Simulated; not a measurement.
# Hf2Ge4, a composed functional: a self-consistent calculation at fixed positions

Program: an electronic-structure code (development build), plane waves with its own PAW datasets. The cell is strained, with displaced atoms. It was generated, and needn't be a real material.

## Input

Lengths are in Å, energies in eV and positions fractional. Keys for the starting density, mixing and convergence are left out.

```yaml
crystal:
  lattice:
    - [3.84748, -0.01083, 0.004797]
    - [1.945036, -7.572314, 0.023721]
    - [-0.004752, 0.010743, -3.791578]
  atoms:
    - { symbol: Hf, position: [0.104554, 0.784912, 0.75525] }
    - { symbol: Hf, position: [0.858956, 0.217468, 0.161513] }
    - { symbol: Ge, position: [0.768185, 0.512361, 0.739438] }
    - { symbol: Ge, position: [0.296763, 0.472804, 0.24923] }
    - { symbol: Ge, position: [0.480142, 0.09903, 0.772249] }
    - { symbol: Ge, position: [0.556372, 0.876788, 0.193156] }
kpoints:
  mp_grid: { grid: [5, 3, 5], shift: [0.5, 0.5, 0.5] }
magnetization:
  spin_polarized: false
scf:
  occupations: { method: fermi_dirac, width: 0.0182 }
  lower_state_search: "off"
hamiltonian:
  pseudopotentials: { kind: paw }
  xc: { exchange: { pbe: 0.88, b88: 0.12 }, correlation: pbe }
basis:
  ecutwfc: 420
```

## Result

- Free energy: -48637.3015 eV per cell, -8106.2169 eV per atom (its zero depends on the PAW datasets)
- Energy extrapolated to zero smearing: -48637.3007 eV per cell
- Valence electrons: 108
- k-points at the start of the run: 38
- Spin: not polarised

Electrons near each atom are the smooth valence density's integral over a sphere (radii in Å: Hf 1.40, Ge 1.40). The spheres may overlap, only waves up to 11 Å⁻¹ are summed, and the values aren't ionic charges.

| Atom | Electrons |
|---|---|
| Hf 1 | 24.05 |
| Hf 2 | 24.12 |
| Ge 3 | 13.10 |
| Ge 4 | 13.09 |
| Ge 5 | 13.31 |
| Ge 6 | 13.25 |

Long-wave Fourier components of the smooth valence density, as its integral over the cell times exp(-iG·r), in electrons:

| h k l | d, Å | Re | Im |
|---|---|---|---|
| 0 1 0 | 7.567 | 4.17 | 0.22 |
| 0 0 1 | 3.792 | 15.9 | 3.55 |
| 0 2 0 | 3.783 | -11.5 | 3.08 |
| 1 1 0 | 3.734 | 12.5 | 4.42 |
| 1 0 0 | 3.724 | 5.23 | 6.06 |
| 0 1 -1 | 3.397 | 30.1 | -9.63 |
| 0 1 1 | 3.382 | -17.0 | -5.29 |
| 1 2 0 | 3.067 | -17.6 | -1.95 |
| 1 -1 0 | 3.051 | -25.9 | -1.16 |
| 0 2 -1 | 2.686 | -17.6 | -2.13 |
| 0 2 1 | 2.671 | 0.95 | 0.04 |
| 1 1 -1 | 2.665 | 10.4 | -0.84 |
| 1 0 -1 | 2.658 | -5.23 | -0.25 |
| 1 0 1 | 2.655 | 8.11 | 13.3 |

This state isn't known to be the ground state.
